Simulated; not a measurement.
# Be4, a composed functional: a self-consistent calculation at fixed positions

Program: an electronic-structure code (development build), plane waves with its own PAW datasets. The cell is strained, with displaced atoms. It was generated, and needn't be a real material.

## Input

Lengths are in Å, energies in eV and positions fractional. Keys for the starting density, mixing and convergence are left out.

```yaml
crystal:
  lattice:
    - [3.407702, 1.998521, -0.016093]
    - [-1.127549, 1.984056, -0.005581]
    - [-0.008242, -0.014863, 3.554966]
  atoms:
    - { symbol: Be, position: [0.156104, 0.54894, 0.228351] }
    - { symbol: Be, position: [0.679925, 0.963613, 0.216926] }
    - { symbol: Be, position: [0.336233, 0.036394, 0.747002] }
    - { symbol: Be, position: [0.819747, 0.585403, 0.783574] }
kpoints:
  mp_grid: { grid: [5, 8, 5], shift: [0.0, 0.0, 0.0] }
magnetization:
  spin_polarized: false
scf:
  occupations: { method: fermi_dirac }
  lower_state_search: "off"
hamiltonian:
  pseudopotentials: { kind: paw }
  xc: { exchange: { slater: 0.41, rpbe: 0.59 }, correlation: pbe }
basis:
  ecutwfc: 420
```

## Result

- Free energy: -360.2938 eV per cell, -90.0735 eV per atom (its zero depends on the PAW datasets)
- Energy extrapolated to zero smearing: -360.2914 eV per cell
- Valence electrons: 8
- k-points at the start of the run: 101
- Spin: not polarised

Electrons near each atom are the smooth valence density's integral over a sphere (radii in Å: Be 1.31). The spheres may overlap, only waves up to 11 Å⁻¹ are summed, and the values aren't ionic charges.

| Atom | Electrons |
|---|---|
| Be 1 | 2.38 |
| Be 2 | 2.46 |
| Be 3 | 2.34 |
| Be 4 | 2.48 |

Long-wave Fourier components of the smooth valence density, as its integral over the cell times exp(-iG·r), in electrons:

| h k l | d, Å | Re | Im |
|---|---|---|---|
| 1 0 0 | 3.950 | 0.05 | 0.15 |
| 0 0 1 | 3.555 | 0.54 | 0.01 |
| 1 0 -1 | 2.653 | 0.03 | 0.29 |
| 1 0 1 | 2.632 | 0.06 | 0.03 |
| 0 1 0 | 2.282 | 0.03 | 0.24 |
| 1 1 0 | 1.988 | -0.22 | 0.04 |
| 2 0 0 | 1.975 | -0.15 | 0.00 |
| 1 -1 0 | 1.964 | -0.08 | -0.03 |
| 0 1 -1 | 1.925 | -0.02 | 0.02 |
| 0 1 1 | 1.916 | 0.01 | 0.06 |
| 0 0 2 | 1.777 | 0.20 | 0.01 |
| 1 1 -1 | 1.741 | 0.11 | -0.03 |
| 2 0 -1 | 1.732 | -0.20 | 0.01 |
| 1 1 1 | 1.729 | -0.19 | 0.03 |

This state isn't known to be the ground state.
